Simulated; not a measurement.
# F12Bi2Ag, PBE: a self-consistent calculation at fixed positions

Program: an electronic-structure code (development build), plane waves with its own PAW datasets. The cell is a slab in vacuum. It was generated, and needn't be a real material.

## Input

Lengths are in Å, energies in eV and positions fractional. Keys for the starting density, mixing and convergence are left out.

```yaml
crystal:
  lattice:
    - [5.5398, 0.0, 0.0]
    - [-0.920621, -9.333278, 0.0]
    - [0.0, 0.0, 15.982398]
  atoms:
    - { symbol: F, position: [0.066472, 0.01187, 0.251486] }
    - { symbol: F, position: [0.473671, 0.738163, 0.041047] }
    - { symbol: F, position: [0.990083, 0.238457, 0.054594] }
    - { symbol: F, position: [0.544666, 0.513773, 0.239247] }
    - { symbol: F, position: [0.679906, 0.006609, 0.134776] }
    - { symbol: F, position: [0.849144, 0.726177, 0.161527] }
    - { symbol: F, position: [0.332437, 0.215554, 0.174791] }
    - { symbol: F, position: [0.191836, 0.520162, 0.117686] }
    - { symbol: Bi, position: [0.014754, 0.109327, 0.144811] }
    - { symbol: Bi, position: [0.527253, 0.641447, 0.142347] }
    - { symbol: F, position: [0.865459, 0.248091, 0.209508] }
    - { symbol: F, position: [0.663139, 0.505146, 0.080757] }
    - { symbol: F, position: [0.185706, 0.978026, 0.079346] }
    - { symbol: F, position: [0.364622, 0.772404, 0.214909] }
    - { symbol: Ag, position: [0.97927, 0.490453, 0.012285] }
kpoints:
  mp_grid: { grid: [3, 2, 1], shift: [0.0, 0.5, 0.0] }
magnetization:
  spin_polarized: false
scf:
  occupations: { method: fermi_dirac }
  lower_state_search: "off"
hamiltonian:
  pseudopotentials: { kind: paw }
  xc: pbe
basis:
  ecutwfc: 420
```

## Result

- Free energy: -42071.5907 eV per cell, -2804.7727 eV per atom (its zero depends on the PAW datasets)
- Energy extrapolated to zero smearing: -42071.4301 eV per cell
- Valence electrons: 133
- k-points at the start of the run: 3
- Spin: not polarised

Electrons near each atom are the smooth valence density's integral over a sphere (radii in Å: F 0.96, Bi 1.40, Ag 1.40). The spheres may overlap, only waves up to 11 Å⁻¹ are summed, and the values aren't ionic charges.

| Atom | Electrons |
|---|---|
| F 1 | 6.63 |
| F 2 | 6.73 |
| F 3 | 6.76 |
| F 4 | 6.65 |
| F 5 | 6.64 |
| F 6 | 6.73 |
| F 7 | 6.63 |
| F 8 | 6.69 |
| Bi 9 | 13.71 |
| Bi 10 | 13.86 |
| F 11 | 6.69 |
| F 12 | 6.85 |
| F 13 | 6.69 |
| F 14 | 6.65 |
| Ag 15 | 17.84 |

Long-wave Fourier components of the smooth valence density, as the integral over the cell of the density times exp(-iG·r), in electrons:

| h k l | d, Å | Re | Im |
|---|---|---|---|
| 0 0 1 | 15.982 | 82.0 | -84.6 |
| 0 1 0 | 9.333 | -14.2 | 2.70 |
| 0 1 1 | 8.060 | -15.4 | 0.10 |
| 0 1 -1 | 8.060 | -18.4 | 4.32 |
| 0 0 2 | 7.991 | -3.20 | -79.5 |
| 0 1 2 | 6.070 | -17.4 | 2.31 |
| 0 1 -2 | 6.070 | -22.2 | -0.45 |
| 1 0 0 | 5.513 | 15.4 | 0.44 |
| 0 0 3 | 5.327 | -27.8 | -22.4 |
| 1 0 1 | 5.212 | 14.5 | 0.35 |
| 1 0 -1 | 5.212 | 15.7 | 2.61 |
| 1 -1 0 | 4.965 | 11.9 | 20.6 |
| 1 -1 1 | 4.742 | 10.4 | -6.27 |
| 1 -1 -1 | 4.742 | -15.6 | 35.3 |

This state isn't known to be the ground state.
